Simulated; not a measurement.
# Mn2Br6Cs2, a composed functional: a self-consistent calculation at fixed positions

Program: an electronic-structure code (development build), plane waves with its own PAW datasets. The cell matches entry 1532232 of the Crystallography Open Database, at 1.006 times its volume per atom.

## Input

Lengths are in Å, energies in eV and positions fractional. Keys for the starting density, mixing and convergence are left out.

```yaml
crystal:
  lattice:
    - [3.816504, 6.610377, 0.0]
    - [-3.816504, 6.610377, 0.0]
    - [0.0, 0.0, 6.531843]
  atoms:
    - { symbol: Mn, position: [0.0, 0.0, 0.0] }
    - { symbol: Mn, position: [0.0, 0.0, 0.5] }
    - { symbol: Br, position: [0.153, 0.153, 0.25] }
    - { symbol: Br, position: [0.847, 0.306, 0.75] }
    - { symbol: Br, position: [0.694, 0.153, 0.25] }
    - { symbol: Br, position: [0.847, 0.847, 0.75] }
    - { symbol: Br, position: [0.153, 0.694, 0.25] }
    - { symbol: Br, position: [0.306, 0.847, 0.75] }
    - { symbol: Cs, position: [0.3333, 0.3334, 0.75] }
    - { symbol: Cs, position: [0.6666, 0.6667, 0.25] }
kpoints:
  mp_grid: { grid: [3, 3, 3], shift: [0.0, 0.0, 0.0] }
magnetization:
  spin_polarized: false
scf:
  occupations: { method: fermi_dirac }
  lower_state_search: "off"
hamiltonian:
  pseudopotentials: { kind: paw }
  xc: { exchange: { slater: 0.88, rpbe: 0.12 }, correlation: pbe }
basis:
  ecutwfc: 420
```

## Result

- Free energy: -34620.0741 eV per cell, -3462.0074 eV per atom (its zero depends on the PAW datasets)
- Energy extrapolated to zero smearing: -34619.8414 eV per cell
- Valence electrons: 90
- k-points at the start of the run: 8
- Spin: not polarised

Electrons near each atom are the smooth valence density's integral over a sphere (radii in Å: Mn 1.40, Br 1.40, Cs 1.40). The spheres may overlap, only waves up to 11 Å⁻¹ are summed, and the values aren't ionic charges.

| Atom | Electrons |
|---|---|
| Mn 1 | 14.24 |
| Mn 2 | 14.24 |
| Br 3 | 6.02 |
| Br 4 | 6.02 |
| Br 5 | 6.02 |
| Br 6 | 6.02 |
| Br 7 | 6.02 |
| Br 8 | 6.02 |
| Cs 9 | 6.65 |
| Cs 10 | 6.65 |

Long-wave Fourier components of the smooth valence density, as its integral over the cell times exp(-iG·r), in electrons:

| h k l | d, Å | Re | Im |
|---|---|---|---|
| 0 1 0 | 6.610 | 29.9 | 0.00 |
| 1 0 0 | 6.610 | 29.9 | 0.00 |
| 1 1 0 | 6.610 | 29.9 | 0.00 |
| 0 1 1 | 4.646 | 2.61 | 0.00 |
| 0 1 -1 | 4.646 | -2.61 | 0.00 |
| 1 0 1 | 4.646 | 2.61 | 0.00 |
| 1 0 -1 | 4.646 | -2.61 | 0.00 |
| 1 1 1 | 4.646 | -2.62 | 0.00 |
| 1 1 -1 | 4.646 | 2.62 | 0.00 |
| 1 -1 0 | 3.817 | 24.4 | 0.01 |
| 1 2 0 | 3.817 | 24.4 | 0.00 |
| 2 1 0 | 3.817 | 24.4 | 0.00 |
| 0 2 0 | 3.305 | 8.62 | 0.00 |
| 2 0 0 | 3.305 | 8.62 | 0.00 |

This state isn't known to be the ground state.
